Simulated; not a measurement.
# Mn2Cs2C6N6, PBE: a self-consistent calculation at fixed positions

Program: an electronic-structure code (development build), plane waves with its own PAW datasets. The cell is strained, with displaced atoms. It was generated, and needn't be a real material.

## Input

Lengths are in Å, energies in eV and positions fractional. Keys for the starting density, mixing and convergence are left out.

```yaml
crystal:
  lattice:
    - [-0.00783, 5.302492, 5.315164]
    - [5.32028, 0.018934, 5.288401]
    - [5.348995, 5.304444, -0.009781]
  atoms:
    - { symbol: Mn, position: [0.974603, 0.000347, 0.019265] }
    - { symbol: Mn, position: [0.480728, 0.52181, 0.498144] }
    - { symbol: Cs, position: [0.243783, 0.25702, 0.251693] }
    - { symbol: Cs, position: [0.753849, 0.740587, 0.752509] }
    - { symbol: C, position: [0.688735, 0.321984, 0.305754] }
    - { symbol: C, position: [0.329256, 0.657462, 0.32452] }
    - { symbol: C, position: [0.30545, 0.681972, 0.668659] }
    - { symbol: C, position: [0.690738, 0.291931, 0.690351] }
    - { symbol: C, position: [0.31019, 0.334924, 0.67369] }
    - { symbol: C, position: [0.684526, 0.688212, 0.302684] }
    - { symbol: "N", position: [0.801053, 0.199949, 0.200161] }
    - { symbol: "N", position: [0.200063, 0.796959, 0.220526] }
    - { symbol: "N", position: [0.192843, 0.800033, 0.80311] }
    - { symbol: "N", position: [0.799077, 0.180326, 0.814552] }
    - { symbol: "N", position: [0.214436, 0.205737, 0.788365] }
    - { symbol: "N", position: [0.80108, 0.820333, 0.187347] }
kpoints:
  mp_grid: { grid: [3, 3, 3], shift: [0.5, 0.5, 0.0] }
magnetization:
  spin_polarized: false
scf:
  occupations: { method: fermi_dirac }
  lower_state_search: "off"
hamiltonian:
  pseudopotentials: { kind: paw }
  xc: pbe
basis:
  ecutwfc: 420
```

## Result

- Free energy: -22946.9117 eV per cell, -1434.1820 eV per atom (its zero depends on the PAW datasets)
- Energy extrapolated to zero smearing: -22946.7524 eV per cell
- Valence electrons: 102
- k-points at the start of the run: 14
- Spin: not polarised

Electrons near each atom are the smooth valence density's integral over a sphere (radii in Å: Mn 1.40, Cs 1.40, C 1.06, N 1.02). The spheres may overlap, only waves up to 11 Å⁻¹ are summed, and the values aren't ionic charges.

| Atom | Electrons |
|---|---|
| Mn 1 | 14.69 |
| Mn 2 | 16.28 |
| Cs 3 | 6.67 |
| Cs 4 | 6.67 |
| C 5 | 4.36 |
| C 6 | 4.51 |
| C 7 | 4.14 |
| C 8 | 4.29 |
| C 9 | 4.54 |
| C 10 | 4.06 |
| N 11 | 5.23 |
| N 12 | 5.12 |
| N 13 | 4.91 |
| N 14 | 5.19 |
| N 15 | 5.22 |
| N 16 | 5.07 |

Long-wave Fourier components of the smooth valence density, as its integral over the cell times exp(-iG·r), in electrons:

| h k l | d, Å | Re | Im |
|---|---|---|---|
| 0 0 1 | 6.150 | -0.27 | -2.15 |
| 1 0 0 | 6.147 | 0.42 | 0.41 |
| 1 1 1 | 6.136 | -1.51 | -0.13 |
| 0 1 0 | 6.106 | -0.20 | 1.71 |
| 0 1 1 | 5.338 | 33.6 | -3.04 |
| 1 1 0 | 5.307 | 33.5 | 4.29 |
| 1 0 1 | 5.294 | 33.4 | 5.11 |
| 1 0 -1 | 3.776 | 24.5 | 6.56 |
| 1 1 2 | 3.767 | 25.4 | 0.14 |
| 2 1 1 | 3.754 | 24.5 | 5.30 |
| 1 -1 0 | 3.752 | 25.0 | 6.55 |
| 1 2 1 | 3.751 | 25.9 | 0.93 |
| 0 1 -1 | 3.742 | 25.7 | -0.99 |
| 0 1 2 | 3.224 | -1.55 | -0.87 |

This state isn't known to be the ground state.
